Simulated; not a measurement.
# LuRe2, PBE: a self-consistent calculation at fixed positions

Program: an electronic-structure code (development build), plane waves with its own PAW datasets. The cell is a known structure type with other elements put in, then strained and with its atoms displaced. It was generated, and needn't be a real material.

## Input

Lengths are in Å, energies in eV and positions fractional. Keys for the starting density, mixing and convergence are left out.

```yaml
crystal:
  lattice:
    - [0.103453, 3.440946, 0.03916]
    - [3.468284, 0.103453, 0.054432]
    - [1.71791, 1.723307, -4.359557]
  atoms:
    - { symbol: Lu, position: [0.059336, 0.975521, 0.996769] }
    - { symbol: Re, position: [0.367548, 0.324741, 0.379557] }
    - { symbol: Re, position: [0.716238, 0.745138, 0.676628] }
kpoints:
  mp_grid: { grid: [6, 6, 4], shift: [0.0, 0.5, 0.5] }
magnetization:
  spin_polarized: false
scf:
  occupations: { method: fermi_dirac }
  lower_state_search: "off"
hamiltonian:
  pseudopotentials: { kind: paw }
  xc: pbe
basis:
  ecutwfc: 420
```

## Result

- Free energy: -36466.6184 eV per cell, -12155.5395 eV per atom (its zero depends on the PAW datasets)
- Energy extrapolated to zero smearing: -36466.5773 eV per cell
- Valence electrons: 55
- k-points at the start of the run: 72
- Spin: not polarised

Electrons near each atom are the smooth valence density's integral over a sphere (radii in Å: Lu 1.40, Re 1.40). The spheres may overlap, only waves up to 11 Å⁻¹ are summed, and the values aren't ionic charges.

| Atom | Electrons |
|---|---|
| Lu 1 | 23.48 |
| Re 2 | 13.66 |
| Re 3 | 13.81 |

Long-wave Fourier components of the smooth valence density, as the integral over the cell of the density times exp(-iG·r), in electrons:

| h k l | d, Å | Re | Im |
|---|---|---|---|
| 0 0 1 | 4.404 | 7.53 | 2.78 |
| 0 1 0 | 3.256 | 13.6 | 3.75 |
| 1 0 0 | 3.224 | 8.90 | -4.43 |
| 0 1 1 | 3.190 | 7.35 | 7.40 |
| 1 0 1 | 3.178 | 9.75 | -2.88 |
| 1 1 1 | 2.515 | 25.2 | -11.0 |
| 1 -1 0 | 2.369 | 24.4 | -7.84 |
| 0 1 -1 | 2.273 | 24.4 | 1.41 |
| 1 0 -1 | 2.256 | 23.8 | -6.30 |
| 1 1 0 | 2.220 | 6.26 | 0.77 |
| 1 0 2 | 2.209 | 21.6 | -10.6 |
| 0 1 2 | 2.207 | 22.4 | -3.14 |
| 0 0 2 | 2.202 | 10.9 | 1.54 |
| 1 1 2 | 2.149 | 10.3 | 0.80 |

This state isn't known to be the ground state.
